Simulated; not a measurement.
# O8Ag4Ni2, r2SCAN: a self-consistent calculation at fixed positions

Program: an electronic-structure code (development build), plane waves with its own PAW datasets. The cell is a known structure type with other elements put in, at an estimated volume. It was generated, and needn't be a real material.

## Input

Lengths are in Å, energies in eV and positions fractional. Keys for the starting density, mixing and convergence are left out.

```yaml
crystal:
  lattice:
    - [5.247314, 3.134371, 0.0]
    - [5.247314, -3.134371, 0.0]
    - [1.57832, 0.0, -4.772402]
  atoms:
    - { symbol: O, position: [0.49453, 0.79275, 0.0195] }
    - { symbol: O, position: [0.20725, 0.50547, 0.4805] }
    - { symbol: O, position: [0.50547, 0.20725, 0.9805] }
    - { symbol: O, position: [0.79275, 0.49453, 0.5195] }
    - { symbol: Ag, position: [0.92276, 0.70736, 0.3717] }
    - { symbol: Ag, position: [0.29264, 0.07724, 0.1283] }
    - { symbol: Ag, position: [0.07724, 0.29264, 0.6283] }
    - { symbol: Ag, position: [0.70736, 0.92276, 0.8717] }
    - { symbol: Ni, position: [0.34699, 0.65301, 0.75], spin: 2.0 }
    - { symbol: Ni, position: [0.65301, 0.34699, 0.25], spin: 2.0 }
    - { symbol: O, position: [0.95441, 0.77231, 0.0287] }
    - { symbol: O, position: [0.22769, 0.04559, 0.4713] }
    - { symbol: O, position: [0.04559, 0.22769, 0.9713] }
    - { symbol: O, position: [0.77231, 0.95441, 0.5287] }
kpoints:
  mp_grid: { grid: [4, 4, 4], shift: [0.0, 0.0, 0.0] }
magnetization:
  spin_polarized: true
scf:
  occupations: { method: fermi_dirac }
hamiltonian:
  pseudopotentials: { kind: paw }
  xc: r2scan
basis:
  ecutwfc: 500
```

## Result

- Free energy: -46598.1739 eV per cell, -3328.4410 eV per atom (its zero depends on the PAW datasets)
- Energy extrapolated to zero smearing: -46598.0459 eV per cell
- Valence electrons: 160
- k-points at the start of the run: 24
- Spin: collinear
- Total spin moment of the cell: about 2.6 μB

Electrons near each atom are the smooth valence density's integral over a sphere (radii in Å: O 0.95, Ag 1.40, Ni 1.38). The spheres may overlap, only waves up to 11 Å⁻¹ are summed, and the values aren't ionic charges. The spin moments are the program's own, from other spheres that don't overlap.

| Atom | Electrons | Spin moment, μB |
|---|---|---|
| O 1 | 6.01 | 0.01 |
| O 2 | 6.01 | 0.01 |
| O 3 | 6.01 | 0.01 |
| O 4 | 6.01 | 0.01 |
| Ag 5 | 21.46 | -0.05 |
| Ag 6 | 21.46 | -0.05 |
| Ag 7 | 21.46 | -0.05 |
| Ag 8 | 21.46 | -0.05 |
| Ni 9 | 16.86 | 1.43 |
| Ni 10 | 16.86 | 1.43 |
| O 11 | 6.24 | -0.01 |
| O 12 | 6.24 | -0.01 |
| O 13 | 6.24 | -0.01 |
| O 14 | 6.24 | -0.01 |

Long-wave Fourier components of the smooth valence density, as its integral over the cell times exp(-iG·r), in electrons:

| h k l | d, Å | Re | Im |
|---|---|---|---|
| 0 1 0 | 5.306 | 5.61 | 0.00 |
| 1 0 0 | 5.306 | 5.61 | 0.00 |
| 1 1 0 | 4.982 | -19.8 | 0.00 |
| 0 1 1 | 3.886 | 16.1 | 0.00 |
| 1 0 1 | 3.886 | -16.1 | 0.00 |
| 0 1 -1 | 3.286 | 36.3 | 0.00 |
| 1 0 -1 | 3.286 | -36.3 | 0.00 |
| 1 -1 0 | 3.134 | 3.75 | 0.00 |
| 1 2 0 | 2.935 | -54.1 | 0.00 |
| 2 1 0 | 2.935 | -54.1 | 0.00 |
| 1 2 1 | 2.882 | -51.3 | 0.00 |
| 2 1 1 | 2.882 | 51.3 | 0.00 |
| 0 2 0 | 2.653 | -15.3 | 0.00 |
| 2 0 0 | 2.653 | -15.3 | 0.00 |

This state isn't known to be the ground state.
